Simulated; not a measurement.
# AlInCo2, PBE: a self-consistent calculation at fixed positions

Program: an electronic-structure code (development build), plane waves with its own PAW datasets. The cell is a known structure type with other elements put in, then strained and with its atoms displaced. It was generated, and needn't be a real material.

## Input

Lengths are in Å, energies in eV and positions fractional. Keys for the starting density, mixing and convergence are left out.

```yaml
crystal:
  lattice:
    - [0.024843, 2.873477, 3.074742]
    - [2.940731, -0.004229, 3.103814]
    - [2.915085, 2.876904, 0.021416]
  atoms:
    - { symbol: Al, position: [0.06222, 0.951107, 0.992888] }
    - { symbol: In, position: [0.535479, 0.432036, 0.475224] }
    - { symbol: Co, position: [0.241404, 0.221043, 0.317627], spin: 3, spin_axis: [-0.38965, -0.79762, -0.46041] }
    - { symbol: Co, position: [0.752384, 0.734445, 0.765465], spin: 3, spin_axis: [-0.85067, 0.50855, 0.13321] }
kpoints:
  mp_grid: { grid: [5, 5, 5], shift: [0.0, 0.5, 0.0] }
magnetization:
  noncollinear: true
  spin_orbit: false
scf:
  occupations: { method: fermi_dirac, width: 0.0292 }
hamiltonian:
  pseudopotentials: { kind: paw }
  xc: pbe
basis:
  ecutwfc: 420
```

## Result

- Free energy: -16387.1640 eV per cell, -4096.7910 eV per atom (its zero depends on the PAW datasets)
- Energy extrapolated to zero smearing: -16387.1618 eV per cell
- Valence electrons: 50
- k-points at the start of the run: 63
- Spin: spinor wavefunctions, with every site's spin moment under 0.01 μB

Electrons near each atom are the smooth valence density's integral over a sphere (radii in Å: Al 1.40, In 1.40, Co 1.39). The spheres may overlap, only waves up to 11 Å⁻¹ are summed, and the values aren't ionic charges.

| Atom | Electrons |
|---|---|
| Al 1 | 2.56 |
| In 2 | 12.05 |
| Co 3 | 17.06 |
| Co 4 | 17.00 |

Long-wave Fourier components of the smooth valence density, as its integral over the cell times exp(-iG·r), in electrons:

| h k l | d, Å | Re | Im |
|---|---|---|---|
| 0 1 0 | 3.432 | -5.73 | -3.08 |
| 1 1 1 | 3.426 | -4.67 | -3.24 |
| 0 0 1 | 3.394 | -11.7 | -0.10 |
| 1 0 0 | 3.389 | -6.48 | 1.53 |
| 1 1 0 | 3.078 | -17.1 | -2.58 |
| 0 1 1 | 2.915 | -18.0 | 7.34 |
| 1 0 1 | 2.877 | -16.2 | 5.24 |
| 1 2 1 | 2.135 | 23.7 | 4.40 |
| 0 1 -1 | 2.105 | 22.8 | 8.95 |
| 2 1 1 | 2.099 | 24.7 | -0.91 |
| 1 0 -1 | 2.099 | 23.3 | 3.58 |
| 1 -1 0 | 2.048 | 23.2 | -5.21 |
| 1 1 2 | 2.048 | 21.8 | -4.31 |
| 1 2 0 | 1.845 | -5.55 | -3.14 |

This state isn't known to be the ground state.
